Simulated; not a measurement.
# Au2Yb2, PBE +U: a self-consistent calculation at fixed positions

Program: an electronic-structure code (development build), plane waves with its own PAW datasets. The cell matches entry 2310080 of the Crystallography Open Database, at 1.029 times its volume per atom.

## Input

Lengths are in Å, energies in eV and positions fractional. Keys for the starting density, mixing and convergence are left out.

```yaml
crystal:
  lattice:
    - [3.59757122, 0.0, 0.0]
    - [0.0, 7.19514244, 0.0]
    - [0.0, 0.0, 3.59757122]
  atoms:
    - { symbol: Au, position: [0.0, 0.0, 0.0] }
    - { symbol: Au, position: [0.0, 0.5, 0.0] }
    - { symbol: Yb, position: [0.5, 0.25, 0.5] }
    - { symbol: Yb, position: [0.5, 0.75, 0.5] }
kpoints:
  mp_grid: { grid: [5, 3, 5], shift: [0.0, 0.0, 0.0] }
magnetization:
  spin_polarized: true
scf:
  occupations: { method: fermi_dirac }
hamiltonian:
  pseudopotentials: { kind: paw }
  xc: pbe
  hubbard:
    projectors: all-electron-ortho-atomic
    sites: [{ species: Yb, l: f, u: 6.68, j: 0.47 }]
basis:
  ecutwfc: 420
```

## Result

- Free energy: -53891.0731 eV per cell, -13472.7683 eV per atom (its zero depends on the PAW datasets)
- Energy extrapolated to zero smearing: -53891.0219 eV per cell
- Valence electrons: 86
- k-points at the start of the run: 12
- Spin: collinear, with every site's spin moment under 0.01 μB

Electrons near each atom are the smooth valence density's integral over a sphere (radii in Å: Au 1.40, Yb 1.40). The spheres may overlap, only waves up to 11 Å⁻¹ are summed, and the values aren't ionic charges.

| Atom | Electrons |
|---|---|
| Au 1 | 17.87 |
| Au 2 | 17.87 |
| Yb 3 | 22.16 |
| Yb 4 | 22.16 |

Long-wave Fourier components of the smooth valence density, as its integral over the cell times exp(-iG·r), in electrons:

| h k l | d, Å | Re | Im |
|---|---|---|---|
| 0 0 1 | 3.598 | -9.33 | 0.00 |
| 0 2 0 | 3.598 | -9.36 | 0.00 |
| 1 0 0 | 3.598 | -9.33 | 0.00 |
| 0 2 1 | 2.544 | 49.5 | 0.00 |
| 0 2 -1 | 2.544 | 49.5 | 0.00 |
| 1 0 1 | 2.544 | 49.5 | 0.00 |
| 1 0 -1 | 2.544 | 49.5 | 0.00 |
| 1 2 0 | 2.544 | 49.5 | 0.00 |
| 1 -2 0 | 2.544 | 49.5 | 0.00 |
| 1 2 1 | 2.077 | -10.2 | 0.00 |
| 1 2 -1 | 2.077 | -10.2 | 0.00 |
| 1 -2 1 | 2.077 | -10.2 | 0.00 |
| 1 -2 -1 | 2.077 | -10.2 | 0.00 |
| 0 0 2 | 1.799 | 32.7 | 0.00 |

This state isn't known to be the ground state.
